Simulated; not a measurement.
# Se4Be2, r2SCAN: a self-consistent calculation at fixed positions

Program: an electronic-structure code (development build), plane waves with its own PAW datasets. The cell is disordered. It was generated, and needn't be a real material.

## Input

Lengths are in Å, energies in eV and positions fractional. Keys for the starting density, mixing and convergence are left out.

```yaml
crystal:
  lattice:
    - [5.167765, -0.087963, -0.235329]
    - [0.95229, 4.744389, 0.32148]
    - [0.314529, -0.195695, 4.687823]
  atoms:
    - { symbol: Se, position: [0.030008, 0.28238, 0.023066] }
    - { symbol: Se, position: [0.534016, 0.160613, 0.052746] }
    - { symbol: Se, position: [0.324399, 0.796566, 0.443295] }
    - { symbol: Se, position: [0.775621, 0.234483, 0.536167] }
    - { symbol: Be, position: [0.725981, 0.713834, 0.790881] }
    - { symbol: Be, position: [0.850698, 0.738251, 0.291349] }
kpoints:
  mp_grid: { grid: [4, 4, 4], shift: [0.5, 0.5, 0.0] }
magnetization:
  spin_polarized: false
scf:
  occupations: { method: gaussian, width: 0.01 }
  lower_state_search: "off"
hamiltonian:
  pseudopotentials: { kind: paw }
  xc: r2scan
basis:
  ecutwfc: 500
```

## Result

- Free energy: -22095.7151 eV per cell, -3682.6192 eV per atom (its zero depends on the PAW datasets)
- Energy extrapolated to zero smearing: -22095.7150 eV per cell
- Valence electrons: 68
- k-points at the start of the run: 32
- Spin: not polarised

Electrons near each atom are the smooth valence density's integral over a sphere (radii in Å: Se 1.40, Be 1.31). The spheres may overlap, only waves up to 11 Å⁻¹ are summed, and the values aren't ionic charges.

| Atom | Electrons |
|---|---|
| Se 1 | 14.97 |
| Se 2 | 14.96 |
| Se 3 | 14.90 |
| Se 4 | 14.95 |
| Be 5 | 1.42 |
| Be 6 | 1.45 |

Long-wave Fourier components of the smooth valence density, as its integral over the cell times exp(-iG·r), in electrons:

| h k l | d, Å | Re | Im |
|---|---|---|---|
| 1 0 0 | 5.092 | -3.43 | 3.61 |
| 0 1 0 | 4.771 | 9.30 | -22.8 |
| 0 0 1 | 4.698 | 0.13 | -7.93 |
| 1 1 0 | 3.834 | 11.0 | -9.05 |
| 1 0 1 | 3.480 | -2.25 | 2.74 |
| 1 0 -1 | 3.426 | 9.46 | -5.11 |
| 0 1 1 | 3.408 | 0.94 | -22.5 |
| 0 1 -1 | 3.290 | -2.42 | -16.9 |
| 1 -1 0 | 3.211 | -29.3 | 7.78 |
| 1 1 1 | 3.030 | -25.9 | 8.82 |
| 1 1 -1 | 2.914 | -24.7 | 5.82 |
| 1 -1 -1 | 2.668 | 12.7 | -4.47 |
| 1 -1 1 | 2.634 | 10.8 | 2.68 |
| 2 0 0 | 2.546 | 2.54 | 3.42 |

This state isn't known to be the ground state.
